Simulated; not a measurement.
# Pb4Yb4, r2SCAN: a self-consistent calculation at fixed positions

Program: an electronic-structure code (development build), plane waves with its own PAW datasets. The cell matches entry 1537924 of the Crystallography Open Database, at 1.013 times its volume per atom.

## Input

Lengths are in Å, energies in eV and positions fractional. Keys for the starting density, mixing and convergence are left out.

```yaml
crystal:
  lattice:
    - [5.10681714, 5.10681714, 0.0]
    - [5.10681714, -5.10681714, 0.0]
    - [0.0, 0.0, 4.46206265]
  atoms:
    - { symbol: Pb, position: [0.0, 0.0, 0.0] }
    - { symbol: Pb, position: [0.5, 0.5, 0.0] }
    - { symbol: Pb, position: [0.0, 0.5, 0.0] }
    - { symbol: Pb, position: [0.5, 0.0, 0.0] }
    - { symbol: Yb, position: [0.25, 0.75, 0.5] }
    - { symbol: Yb, position: [0.75, 0.25, 0.5] }
    - { symbol: Yb, position: [0.25, 0.25, 0.5] }
    - { symbol: Yb, position: [0.75, 0.75, 0.5] }
kpoints:
  mp_grid: { grid: [3, 3, 4], shift: [0.0, 0.0, 0.0] }
magnetization:
  spin_polarized: true
scf:
  occupations: { method: tetrahedron }
hamiltonian:
  pseudopotentials: { kind: paw }
  xc: r2scan
basis:
  ecutwfc: 500
```

## Result

- Free energy: -102911.6520 eV per cell, -12863.9565 eV per atom (its zero depends on the PAW datasets)
- Valence electrons: 152
- k-points at the start of the run: 9
- Spin: collinear, with every site's spin moment under 0.01 μB

Electrons near each atom are the smooth valence density's integral over a sphere (radii in Å: Pb 1.40, Yb 1.40). The spheres may overlap, only waves up to 11 Å⁻¹ are summed, and the values aren't ionic charges.

| Atom | Electrons |
|---|---|
| Pb 1 | 12.13 |
| Pb 2 | 12.13 |
| Pb 3 | 12.13 |
| Pb 4 | 12.13 |
| Yb 5 | 22.01 |
| Yb 6 | 22.01 |
| Yb 7 | 22.01 |
| Yb 8 | 22.01 |

Long-wave Fourier components of the smooth valence density, as its integral over the cell times exp(-iG·r), in electrons:

| h k l | d, Å | Re | Im |
|---|---|---|---|
| 0 0 1 | 4.462 | -37.5 | 0.00 |
| 0 2 0 | 3.611 | -36.4 | 0.00 |
| 2 0 0 | 3.611 | -36.4 | 0.00 |
| 0 2 1 | 2.807 | 91.0 | 0.00 |
| 0 2 -1 | 2.807 | 91.0 | 0.00 |
| 2 0 1 | 2.807 | 91.0 | 0.00 |
| 2 0 -1 | 2.807 | 91.0 | 0.00 |
| 2 2 0 | 2.553 | 84.3 | 0.00 |
| 2 -2 0 | 2.553 | 84.3 | 0.00 |
| 0 0 2 | 2.231 | 73.0 | 0.00 |
| 2 2 1 | 2.216 | -33.3 | 0.00 |
| 2 2 -1 | 2.216 | -33.3 | 0.00 |
| 2 -2 1 | 2.216 | -33.3 | 0.00 |
| 2 -2 -1 | 2.216 | -33.3 | 0.00 |

This state isn't known to be the ground state.
